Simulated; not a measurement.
# Ag2Be4, r2SCAN: a self-consistent calculation at fixed positions

Program: an electronic-structure code (development build), plane waves with its own PAW datasets. The cell matches entry 1509228 of the Crystallography Open Database, at 1.029 times its volume per atom.

## Input

Lengths are in Å, energies in eV and positions fractional. Keys for the starting density, mixing and convergence are left out.

```yaml
crystal:
  lattice:
    - [0.0, 3.173488, 3.173488]
    - [3.173488, 0.0, 3.173488]
    - [3.173488, 3.173488, 0.0]
  atoms:
    - { symbol: Ag, position: [0.0, 0.0, 0.0] }
    - { symbol: Ag, position: [0.25, 0.25, 0.25] }
    - { symbol: Be, position: [0.625, 0.625, 0.625] }
    - { symbol: Be, position: [0.125, 0.625, 0.625] }
    - { symbol: Be, position: [0.625, 0.625, 0.125] }
    - { symbol: Be, position: [0.625, 0.125, 0.625] }
kpoints:
  mp_grid: { grid: [5, 5, 5], shift: [0.0, 0.0, 0.0] }
magnetization:
  spin_polarized: false
scf:
  occupations: { method: fermi_dirac }
  lower_state_search: "off"
hamiltonian:
  pseudopotentials: { kind: paw }
  xc: r2scan
basis:
  ecutwfc: 500
```

## Result

- Free energy: -15581.0192 eV per cell, -2596.8365 eV per atom (its zero depends on the PAW datasets)
- Energy extrapolated to zero smearing: -15580.9947 eV per cell
- Valence electrons: 46
- k-points at the start of the run: 10
- Spin: not polarised

Electrons near each atom are the smooth valence density's integral over a sphere (radii in Å: Ag 1.40, Be 1.31). The spheres may overlap, only waves up to 11 Å⁻¹ are summed, and the values aren't ionic charges.

| Atom | Electrons |
|---|---|
| Ag 1 | 18.37 |
| Ag 2 | 18.37 |
| Be 3 | 2.15 |
| Be 4 | 2.15 |
| Be 5 | 2.15 |
| Be 6 | 2.15 |

Long-wave Fourier components of the smooth valence density, as its integral over the cell times exp(-iG·r), in electrons:

| h k l | d, Å | Re | Im |
|---|---|---|---|
| 0 0 1 | 3.664 | 13.0 | -13.0 |
| 0 1 0 | 3.664 | 13.0 | -13.0 |
| 1 0 0 | 3.664 | 13.0 | -13.0 |
| 1 1 1 | 3.664 | 13.0 | 13.0 |
| 0 1 -1 | 2.244 | 19.3 | 0.00 |
| 1 0 -1 | 2.244 | 19.3 | 0.00 |
| 1 -1 0 | 2.244 | 19.3 | 0.00 |
| 1 2 1 | 2.244 | 19.3 | 0.00 |
| 2 1 1 | 2.244 | 19.3 | 0.00 |
| 1 1 2 | 2.244 | 19.3 | 0.00 |
| 0 2 1 | 1.914 | 7.76 | 7.76 |
| 1 1 -1 | 1.914 | 7.76 | -7.76 |
| 1 2 0 | 1.914 | 7.76 | 7.76 |
| 1 -1 1 | 1.914 | 7.76 | -7.76 |

This state isn't known to be the ground state.
